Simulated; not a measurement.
# F8O8Se4BGeLi, PBE: a self-consistent calculation at fixed positions

Program: an electronic-structure code (development build), plane waves with its own PAW datasets. The cell is a stack of two films. It was generated, and needn't be a real material.

## Input

Lengths are in Å, energies in eV and positions fractional. Keys for the starting density, mixing and convergence are left out.

```yaml
crystal:
  lattice:
    - [5.445308, -0.188318, -0.030736]
    - [-0.358842, 5.160994, 0.086086]
    - [-0.070437, 0.206343, 12.321057]
  atoms:
    - { symbol: F, position: [0.034742, 0.325542, 0.297262] }
    - { symbol: F, position: [0.512739, 0.016296, 0.450842] }
    - { symbol: F, position: [0.529702, 0.53615, 0.294119] }
    - { symbol: F, position: [0.023738, 0.83727, 0.440386] }
    - { symbol: O, position: [0.844584, 0.379774, 0.065984] }
    - { symbol: O, position: [0.365535, 0.903831, 0.677018] }
    - { symbol: O, position: [0.340828, 0.424114, 0.062893] }
    - { symbol: O, position: [0.862978, 0.866368, 0.688038] }
    - { symbol: Se, position: [0.003561, 0.202351, 0.152212] }
    - { symbol: Se, position: [0.486329, 0.134467, 0.610009] }
    - { symbol: Se, position: [0.496099, 0.61393, 0.137444] }
    - { symbol: Se, position: [0.952851, 0.693909, 0.602597] }
    - { symbol: F, position: [0.788396, 0.039288, 0.202234] }
    - { symbol: F, position: [0.245779, 0.282948, 0.5495] }
    - { symbol: F, position: [0.296915, 0.810776, 0.201669] }
    - { symbol: F, position: [0.769034, 0.546557, 0.52908] }
    - { symbol: B, position: [0.253018, 0.225771, 0.913386] }
    - { symbol: Ge, position: [0.723145, 0.716348, 0.923678] }
    - { symbol: O, position: [0.590491, 0.344918, 0.910106] }
    - { symbol: O, position: [0.090858, 0.853002, 0.932111] }
    - { symbol: O, position: [0.105936, 0.356224, 0.80383] }
    - { symbol: O, position: [0.61753, 0.870466, 0.80679] }
    - { symbol: Li, position: [0.012359, 0.47945, 0.902468] }
kpoints:
  mp_grid: { grid: [4, 4, 2], shift: [0.0, 0.5, 0.0] }
magnetization:
  spin_polarized: false
scf:
  occupations: { method: fermi_dirac, width: 0.0575 }
  lower_state_search: "off"
hamiltonian:
  pseudopotentials: { kind: paw }
  xc: pbe
basis:
  ecutwfc: 420
```

## Result

- Free energy: -37507.1992 eV per cell, -1630.7478 eV per atom (its zero depends on the PAW datasets)
- Energy extrapolated to zero smearing: -37507.1868 eV per cell
- Valence electrons: 188
- k-points at the start of the run: 16
- Spin: not polarised

Electrons near each atom are the smooth valence density's integral over a sphere (radii in Å: F 0.96, O 0.95, Se 1.40, B 1.15, Ge 1.40, Li 1.40). The spheres may overlap, only waves up to 11 Å⁻¹ are summed, and the values aren't ionic charges.

| Atom | Electrons |
|---|---|
| F 1 | 6.60 |
| F 2 | 6.56 |
| F 3 | 6.57 |
| F 4 | 6.57 |
| O 5 | 5.73 |
| O 6 | 5.88 |
| O 7 | 5.90 |
| O 8 | 5.88 |
| Se 9 | 17.45 |
| Se 10 | 16.60 |
| Se 11 | 16.51 |
| Se 12 | 17.83 |
| F 13 | 7.02 |
| F 14 | 6.72 |
| F 15 | 6.70 |
| F 16 | 6.99 |
| B 17 | 2.25 |
| Ge 18 | 13.44 |
| O 19 | 5.48 |
| O 20 | 5.45 |
| O 21 | 5.54 |
| O 22 | 5.51 |
| Li 23 | 5.16 |

Long-wave Fourier components of the smooth valence density, as its integral over the cell times exp(-iG·r), in electrons:

| h k l | d, Å | Re | Im |
|---|---|---|---|
| 0 0 1 | 12.316 | 5.44 | -0.74 |
| 0 0 2 | 6.158 | 6.20 | -37.3 |
| 1 0 0 | 5.419 | 0.80 | 11.1 |
| 0 1 0 | 5.143 | -4.73 | 8.77 |
| 1 0 -1 | 4.976 | 5.34 | 7.57 |
| 1 0 1 | 4.945 | -7.46 | 5.17 |
| 0 1 1 | 4.802 | -32.0 | 9.64 |
| 0 1 -1 | 4.692 | -5.45 | -13.4 |
| 0 0 3 | 4.105 | -21.5 | 32.1 |
| 1 0 -2 | 4.085 | 6.76 | 3.55 |
| 1 0 2 | 4.051 | -7.74 | 7.47 |
| 0 1 2 | 4.013 | -17.5 | -0.01 |
| 1 -1 0 | 3.940 | 16.6 | -0.70 |
| 0 1 -2 | 3.886 | -1.85 | 4.60 |

This state isn't known to be the ground state.
